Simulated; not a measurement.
# PrCo2B2, r2SCAN: a self-consistent calculation at fixed positions

Program: an electronic-structure code (development build), plane waves with its own PAW datasets. The cell is a known structure type with other elements put in, at an estimated volume. It was generated, and needn't be a real material.

## Input

Lengths are in Å, energies in eV and positions fractional. Keys for the starting density, mixing and convergence are left out.

```yaml
crystal:
  lattice:
    - [0.0, 3.648594, 0.0]
    - [3.648594, 0.0, 0.0]
    - [1.824297, 1.824297, -5.153868]
  atoms:
    - { symbol: Pr, position: [0.0, 0.0, 0.0] }
    - { symbol: Co, position: [0.75, 0.25, 0.5] }
    - { symbol: Co, position: [0.25, 0.75, 0.5] }
    - { symbol: B, position: [0.375, 0.375, 0.25] }
    - { symbol: B, position: [0.625, 0.625, 0.75] }
kpoints:
  mp_grid: { grid: [5, 5, 4], shift: [0.5, 0.5, 0.5] }
magnetization:
  spin_polarized: false
scf:
  occupations: { method: fermi_dirac, width: 0.0132 }
  lower_state_search: standard
hamiltonian:
  pseudopotentials: { kind: paw }
  xc: r2scan
basis:
  ecutwfc: 500
```

## Result

- Free energy: -17524.1248 eV per cell, -3504.8250 eV per atom (its zero depends on the PAW datasets)
- Energy extrapolated to zero smearing: -17524.1223 eV per cell
- Valence electrons: 53
- k-points at the start of the run: 30
- Spin: not polarised

Electrons near each atom are the smooth valence density's integral over a sphere (radii in Å: Pr 1.40, Co 1.39, B 1.15). The spheres may overlap, only waves up to 11 Å⁻¹ are summed, and the values aren't ionic charges.

| Atom | Electrons |
|---|---|
| Pr 1 | 10.44 |
| Co 2 | 16.90 |
| Co 3 | 16.90 |
| B 4 | 2.59 |
| B 5 | 2.59 |

Long-wave Fourier components of the smooth valence density, as its integral over the cell times exp(-iG·r), in electrons:

| h k l | d, Å | Re | Im |
|---|---|---|---|
| 0 0 1 | 5.154 | -21.1 | 0.00 |
| 0 1 0 | 3.439 | 4.30 | 0.00 |
| 0 1 1 | 3.439 | 4.30 | 0.00 |
| 1 0 0 | 3.439 | 4.30 | 0.00 |
| 1 0 1 | 3.439 | 4.30 | 0.00 |
| 1 1 1 | 2.580 | -16.8 | 0.00 |
| 1 -1 0 | 2.580 | -16.8 | 0.00 |
| 0 0 2 | 2.577 | 25.2 | 0.00 |
| 0 1 2 | 2.501 | 5.38 | 0.00 |
| 0 1 -1 | 2.501 | 5.38 | 0.00 |
| 1 0 2 | 2.501 | 5.38 | 0.00 |
| 1 0 -1 | 2.501 | 5.38 | 0.00 |
| 1 1 0 | 2.307 | 24.8 | 0.00 |
| 1 1 2 | 2.307 | 24.8 | 0.00 |

This state isn't known to be the ground state.
